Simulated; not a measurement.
# N4Be4Ca, PBE: a self-consistent calculation at fixed positions

Program: an electronic-structure code (development build), plane waves with its own PAW datasets. The cell is a crystal's, with a point defect. It was generated, and needn't be a real material.

## Input

Lengths are in Å, energies in eV and positions fractional. Keys for the starting density, mixing and convergence are left out.

```yaml
crystal:
  lattice:
    - [-2.732796, 2.770685, 3.436541]
    - [2.787969, -2.749484, 3.464003]
    - [2.751711, 2.768399, -3.419402]
  atoms:
    - { symbol: "N", position: [0.344559, 0.831817, 0.167909] }
    - { symbol: "N", position: [0.806505, 0.664052, 0.462473] }
    - { symbol: "N", position: [0.676866, 0.151907, 0.779319] }
    - { symbol: "N", position: [0.190715, 0.360093, 0.486153] }
    - { symbol: Be, position: [0.899189, 0.383286, 0.286837] }
    - { symbol: Be, position: [0.391027, 0.1112, 0.505992] }
    - { symbol: Be, position: [0.152619, 0.63127, 0.75704] }
    - { symbol: Be, position: [0.594831, 0.877592, 0.50075] }
    - { symbol: Ca, position: [0.246037, 0.272162, 0.042357] }
kpoints:
  mp_grid: { grid: [4, 4, 5], shift: [0.0, 0.5, 0.0] }
magnetization:
  spin_polarized: false
scf:
  occupations: { method: fermi_dirac }
  lower_state_search: "off"
hamiltonian:
  pseudopotentials: { kind: paw }
  xc: pbe
total_charge: -1
basis:
  ecutwfc: 420
```

## Result

- Free energy: -3721.4709 eV per cell, -413.4968 eV per atom (its zero depends on the PAW datasets)
- Energy extrapolated to zero smearing: -3721.3981 eV per cell
- Valence electrons: 39
- k-points at the start of the run: 40
- Spin: not polarised

Electrons near each atom are the smooth valence density's integral over a sphere (radii in Å: N 1.02, Be 1.31, Ca 1.40). The spheres may overlap, only waves up to 11 Å⁻¹ are summed, and the values aren't ionic charges.

| Atom | Electrons |
|---|---|
| N 1 | 5.11 |
| N 2 | 4.91 |
| N 3 | 5.22 |
| N 4 | 5.14 |
| Be 5 | 3.94 |
| Be 6 | 4.40 |
| Be 7 | 3.56 |
| Be 8 | 5.28 |
| Ca 9 | 8.66 |

Long-wave Fourier components of the smooth valence density, as its integral over the cell times exp(-iG·r), in electrons:

| h k l | d, Å | Re | Im |
|---|---|---|---|
| 0 1 0 | 4.354 | -1.29 | -6.42 |
| 1 0 0 | 4.332 | -1.37 | -7.10 |
| 0 1 -1 | 4.307 | -0.03 | -7.48 |
| 1 0 -1 | 4.286 | 3.98 | -7.33 |
| 0 0 1 | 3.930 | -0.84 | -2.57 |
| 1 -1 0 | 3.904 | 0.87 | 2.79 |
| 1 1 -1 | 3.450 | 12.1 | -4.15 |
| 1 -1 -1 | 2.769 | 0.02 | 2.98 |
| 1 -1 1 | 2.769 | -0.81 | -1.82 |
| 1 1 0 | 2.613 | -8.92 | 0.93 |
| 0 2 -1 | 2.594 | -9.76 | -0.46 |
| 2 0 -1 | 2.576 | -7.31 | -0.10 |
| 1 1 -2 | 2.573 | -9.84 | -0.27 |
| 0 1 1 | 2.350 | 6.22 | -2.41 |

This state isn't known to be the ground state.
